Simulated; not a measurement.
# SeCs2Cl6, PBE: a self-consistent calculation at fixed positions

Program: an electronic-structure code (development build), plane waves with its own PAW datasets. The cell is a known structure type with other elements put in, at an estimated volume. It was generated, and needn't be a real material.

## Input

Lengths are in Å, energies in eV and positions fractional. Keys for the starting density, mixing and convergence are left out.

```yaml
crystal:
  lattice:
    - [0.0, 5.237811, 5.237811]
    - [5.237811, 0.0, 5.237811]
    - [5.237811, 5.237811, 0.0]
  atoms:
    - { symbol: Se, position: [0.0, 0.0, 0.0] }
    - { symbol: Cs, position: [0.25, 0.25, 0.25] }
    - { symbol: Cs, position: [0.75, 0.75, 0.75] }
    - { symbol: Cl, position: [0.76, 0.24, 0.24] }
    - { symbol: Cl, position: [0.24, 0.76, 0.24] }
    - { symbol: Cl, position: [0.24, 0.76, 0.76] }
    - { symbol: Cl, position: [0.76, 0.24, 0.76] }
    - { symbol: Cl, position: [0.24, 0.24, 0.76] }
    - { symbol: Cl, position: [0.76, 0.76, 0.24] }
kpoints:
  mp_grid: { grid: [3, 3, 3], shift: [0.0, 0.0, 0.0] }
magnetization:
  spin_polarized: false
scf:
  occupations: { method: fermi_dirac }
  lower_state_search: "off"
hamiltonian:
  pseudopotentials: { kind: paw }
  xc: pbe
basis:
  ecutwfc: 420
```

## Result

- Free energy: -23298.0255 eV per cell, -2588.6695 eV per atom (its zero depends on the PAW datasets)
- Energy extrapolated to zero smearing: -23298.0255 eV per cell
- Valence electrons: 76
- k-points at the start of the run: 4
- Spin: not polarised

Electrons near each atom are the smooth valence density's integral over a sphere (radii in Å: Se 1.40, Cs 1.40, Cl 1.28). The spheres may overlap, only waves up to 11 Å⁻¹ are summed, and the values aren't ionic charges.

| Atom | Electrons |
|---|---|
| Se 1 | 14.56 |
| Cs 2 | 6.67 |
| Cs 3 | 6.67 |
| Cl 4 | 6.13 |
| Cl 5 | 6.13 |
| Cl 6 | 6.13 |
| Cl 7 | 6.13 |
| Cl 8 | 6.13 |
| Cl 9 | 6.13 |

Long-wave Fourier components of the smooth valence density, as its integral over the cell times exp(-iG·r), in electrons:

| h k l | d, Å | Re | Im |
|---|---|---|---|
| 0 1 0 | 6.048 | 16.3 | 0.00 |
| 1 0 0 | 6.048 | 16.3 | 0.00 |
| 1 1 1 | 6.048 | 16.3 | 0.00 |
| 0 0 1 | 6.048 | 16.3 | 0.00 |
| 0 1 1 | 5.238 | 12.8 | 0.00 |
| 1 0 1 | 5.238 | 12.8 | 0.00 |
| 1 1 0 | 5.238 | 12.8 | 0.00 |
| 1 -1 0 | 3.704 | 11.5 | 0.00 |
| 1 2 1 | 3.704 | 11.5 | 0.00 |
| 2 1 1 | 3.704 | 11.5 | 0.00 |
| 0 1 -1 | 3.704 | 11.5 | 0.00 |
| 1 0 -1 | 3.704 | 11.5 | 0.00 |
| 1 1 2 | 3.704 | 11.5 | 0.00 |
| 0 2 1 | 3.159 | 10.5 | 0.00 |

This state isn't known to be the ground state.
